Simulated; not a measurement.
# Au4Yb4Sb4, PBE: a self-consistent calculation at fixed positions

Program: an electronic-structure code (development build), plane waves with its own PAW datasets. The cell is strained, with displaced atoms. It was generated, and needn't be a real material.

## Input

Lengths are in Å, energies in eV and positions fractional. Keys for the starting density, mixing and convergence are left out.

```yaml
crystal:
  lattice:
    - [7.041923, 3.888815, 0.03449]
    - [-2.321695, 3.844452, -0.026181]
    - [0.050558, -0.021194, 7.650748]
  atoms:
    - { symbol: Au, position: [0.182534, 0.47879, 0.058224] }
    - { symbol: Au, position: [0.665621, 0.001861, 0.045099] }
    - { symbol: Au, position: [0.317998, 0.004589, 0.555058] }
    - { symbol: Au, position: [0.829118, 0.520953, 0.541043] }
    - { symbol: Yb, position: [0.981797, 0.006781, 0.229839] }
    - { symbol: Yb, position: [0.487896, 0.495331, 0.285789] }
    - { symbol: Yb, position: [0.993303, 0.031856, 0.740592] }
    - { symbol: Yb, position: [0.512131, 0.461505, 0.750499] }
    - { symbol: Sb, position: [0.166153, 0.541873, 0.462307] }
    - { symbol: Sb, position: [0.677054, 0.968648, 0.490925] }
    - { symbol: Sb, position: [0.331568, 0.014802, 0.969395] }
    - { symbol: Sb, position: [0.842009, 0.524671, 0.003913] }
kpoints:
  mp_grid: { grid: [3, 4, 3], shift: [0.0, 0.5, 0.5] }
magnetization:
  spin_polarized: false
scf:
  occupations: { method: fermi_dirac }
  lower_state_search: "off"
hamiltonian:
  pseudopotentials: { kind: paw }
  xc: pbe
basis:
  ecutwfc: 420
```

## Result

- Free energy: -133722.9738 eV per cell, -11143.5811 eV per atom (its zero depends on the PAW datasets)
- Energy extrapolated to zero smearing: -133722.8488 eV per cell
- Valence electrons: 232
- k-points at the start of the run: 18
- Spin: not polarised

Electrons near each atom are the smooth valence density's integral over a sphere (radii in Å: Au 1.40, Yb 1.40, Sb 1.40). The spheres may overlap, only waves up to 11 Å⁻¹ are summed, and the values aren't ionic charges.

| Atom | Electrons |
|---|---|
| Au 1 | 18.04 |
| Au 2 | 17.99 |
| Au 3 | 18.03 |
| Au 4 | 18.10 |
| Yb 5 | 22.15 |
| Yb 6 | 22.09 |
| Yb 7 | 22.08 |
| Yb 8 | 22.09 |
| Sb 9 | 13.35 |
| Sb 10 | 13.41 |
| Sb 11 | 13.32 |
| Sb 12 | 13.32 |

Long-wave Fourier components of the smooth valence density, as the integral over the cell of the density times exp(-iG·r), in electrons:

| h k l | d, Å | Re | Im |
|---|---|---|---|
| 1 0 0 | 8.038 | 1.01 | 2.10 |
| 0 0 1 | 7.650 | -3.48 | -1.77 |
| 1 0 1 | 5.565 | 2.22 | -3.77 |
| 1 0 -1 | 5.519 | 4.65 | 2.65 |
| 0 1 0 | 4.487 | 0.72 | -4.76 |
| 2 0 0 | 4.019 | 18.9 | 6.68 |
| 1 -1 0 | 3.984 | 32.3 | 0.19 |
| 0 1 -1 | 3.890 | -1.28 | -13.4 |
| 1 1 0 | 3.855 | 22.6 | 5.69 |
| 0 1 1 | 3.852 | 12.4 | -0.99 |
| 0 0 2 | 3.825 | 13.5 | -21.8 |
| 2 0 1 | 3.570 | -9.38 | -4.98 |
| 1 -1 1 | 3.554 | 21.8 | 12.3 |
| 2 0 -1 | 3.546 | 8.91 | -8.44 |

This state isn't known to be the ground state.
